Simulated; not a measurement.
# Sb2Ag2Eu2, r2SCAN: a self-consistent calculation at fixed positions

Program: an electronic-structure code (development build), plane waves with its own PAW datasets. The cell is a known structure type with other elements put in, at an estimated volume. It was generated, and needn't be a real material.

## Input

Lengths are in Å, energies in eV and positions fractional. Keys for the starting density, mixing and convergence are left out.

```yaml
crystal:
  lattice:
    - [4.772646, 0.0, 0.0]
    - [-2.386323, 4.133237, 0.0]
    - [0.0, 0.0, 7.964849]
  atoms:
    - { symbol: Sb, position: [0.3333, 0.6667, 0.25] }
    - { symbol: Sb, position: [0.6666, 0.3333, 0.75] }
    - { symbol: Ag, position: [0.3333, 0.6667, 0.75] }
    - { symbol: Ag, position: [0.6666, 0.3333, 0.25] }
    - { symbol: Eu, position: [0.0, 0.0, 0.0] }
    - { symbol: Eu, position: [0.0, 0.0, 0.5] }
kpoints:
  mp_grid: { grid: [4, 4, 3], shift: [0.0, 0.0, 0.0] }
magnetization:
  spin_polarized: false
scf:
  occupations: { method: fermi_dirac }
  lower_state_search: standard
hamiltonian:
  pseudopotentials: { kind: paw }
  xc: r2scan
basis:
  ecutwfc: 500
```

## Result

- Free energy: -45756.4567 eV per cell, -7626.0761 eV per atom (its zero depends on the PAW datasets)
- Energy extrapolated to zero smearing: -45756.3035 eV per cell
- Valence electrons: 102
- k-points at the start of the run: 26 (the crystal's symmetry wasn't imposed)
- Spin: not polarised

Electrons near each atom are the smooth valence density's integral over a sphere (radii in Å: Sb 1.40, Ag 1.40, Eu 1.40). The spheres may overlap, only waves up to 11 Å⁻¹ are summed, and the values aren't ionic charges.

| Atom | Electrons |
|---|---|
| Sb 1 | 13.25 |
| Sb 2 | 13.25 |
| Ag 3 | 18.15 |
| Ag 4 | 18.15 |
| Eu 5 | 14.69 |
| Eu 6 | 14.69 |

Long-wave Fourier components of the smooth valence density, as its integral over the cell times exp(-iG·r), in electrons:

| h k l | d, Å | Re | Im |
|---|---|---|---|
| 0 1 0 | 4.133 | -2.08 | 0.00 |
| 1 0 0 | 4.133 | -2.09 | -0.01 |
| 1 -1 0 | 4.133 | -2.09 | -0.01 |
| 0 0 2 | 3.982 | -27.9 | 0.00 |
| 0 1 1 | 3.669 | -6.84 | 0.00 |
| 0 1 -1 | 3.669 | 6.84 | 0.00 |
| 1 0 1 | 3.669 | 6.84 | 0.00 |
| 1 0 -1 | 3.669 | -6.84 | 0.00 |
| 1 -1 1 | 3.669 | -6.84 | 0.00 |
| 1 -1 -1 | 3.669 | 6.84 | 0.00 |
| 0 1 2 | 2.868 | 39.2 | 0.00 |
| 0 1 -2 | 2.868 | 39.2 | 0.00 |
| 1 0 2 | 2.868 | 39.2 | 0.01 |
| 1 0 -2 | 2.868 | 39.2 | 0.01 |

This state isn't known to be the ground state.
